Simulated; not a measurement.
# Cl6Cs2NaY, r2SCAN: a self-consistent calculation at fixed positions

Program: an electronic-structure code (development build), plane waves with its own PAW datasets. The cell is a known structure type with other elements put in, at an estimated volume. It was generated, and needn't be a real material.

## Input

Lengths are in Å, energies in eV and positions fractional. Keys for the starting density, mixing and convergence are left out.

```yaml
crystal:
  lattice:
    - [0.0, 5.398255, 5.398255]
    - [5.398255, 0.0, 5.398255]
    - [5.398255, 5.398255, 0.0]
  atoms:
    - { symbol: Cl, position: [0.75, 0.25, 0.25] }
    - { symbol: Cl, position: [0.25, 0.75, 0.25] }
    - { symbol: Cl, position: [0.25, 0.75, 0.75] }
    - { symbol: Cl, position: [0.75, 0.25, 0.75] }
    - { symbol: Cl, position: [0.25, 0.25, 0.75] }
    - { symbol: Cl, position: [0.75, 0.75, 0.25] }
    - { symbol: Cs, position: [0.25, 0.25, 0.25] }
    - { symbol: Cs, position: [0.75, 0.75, 0.75] }
    - { symbol: Na, position: [0.5, 0.5, 0.5] }
    - { symbol: "Y", position: [0.0, 0.0, 0.0] }
kpoints:
  mp_grid: { grid: [3, 3, 3], shift: [0.0, 0.0, 0.0] }
magnetization:
  spin_polarized: false
scf:
  occupations: { method: fermi_dirac }
  lower_state_search: "off"
hamiltonian:
  pseudopotentials: { kind: paw }
  xc: r2scan
basis:
  ecutwfc: 500
```

## Result

- Free energy: -23245.9466 eV per cell, -2324.5947 eV per atom (its zero depends on the PAW datasets)
- Energy extrapolated to zero smearing: -23245.9466 eV per cell
- Valence electrons: 80
- k-points at the start of the run: 4
- Spin: not polarised

Electrons near each atom are the smooth valence density's integral over a sphere (radii in Å: Cl 1.28, Cs 1.40, Na 1.40, Y 1.40). The spheres may overlap, only waves up to 11 Å⁻¹ are summed, and the values aren't ionic charges.

| Atom | Electrons |
|---|---|
| Cl 1 | 6.25 |
| Cl 2 | 6.25 |
| Cl 3 | 6.25 |
| Cl 4 | 6.25 |
| Cl 5 | 6.25 |
| Cl 6 | 6.25 |
| Cs 7 | 6.67 |
| Cs 8 | 6.67 |
| Na 9 | 8.31 |
| Y 10 | 8.67 |

Long-wave Fourier components of the smooth valence density, as its integral over the cell times exp(-iG·r), in electrons:

| h k l | d, Å | Re | Im |
|---|---|---|---|
| 0 0 1 | 6.233 | 0.57 | 0.00 |
| 0 1 0 | 6.233 | 0.57 | 0.00 |
| 1 0 0 | 6.233 | 0.57 | 0.00 |
| 1 1 1 | 6.233 | 0.57 | 0.00 |
| 0 1 1 | 5.398 | 15.3 | 0.00 |
| 1 0 1 | 5.398 | 15.3 | 0.00 |
| 1 1 0 | 5.398 | 15.3 | 0.00 |
| 1 2 1 | 3.817 | 13.1 | 0.00 |
| 2 1 1 | 3.817 | 13.1 | 0.00 |
| 0 1 -1 | 3.817 | 13.1 | 0.00 |
| 1 0 -1 | 3.817 | 13.1 | 0.00 |
| 1 1 2 | 3.817 | 13.1 | 0.00 |
| 1 -1 0 | 3.817 | 13.1 | 0.00 |
| 0 1 2 | 3.255 | -1.24 | 0.00 |

This state isn't known to be the ground state.
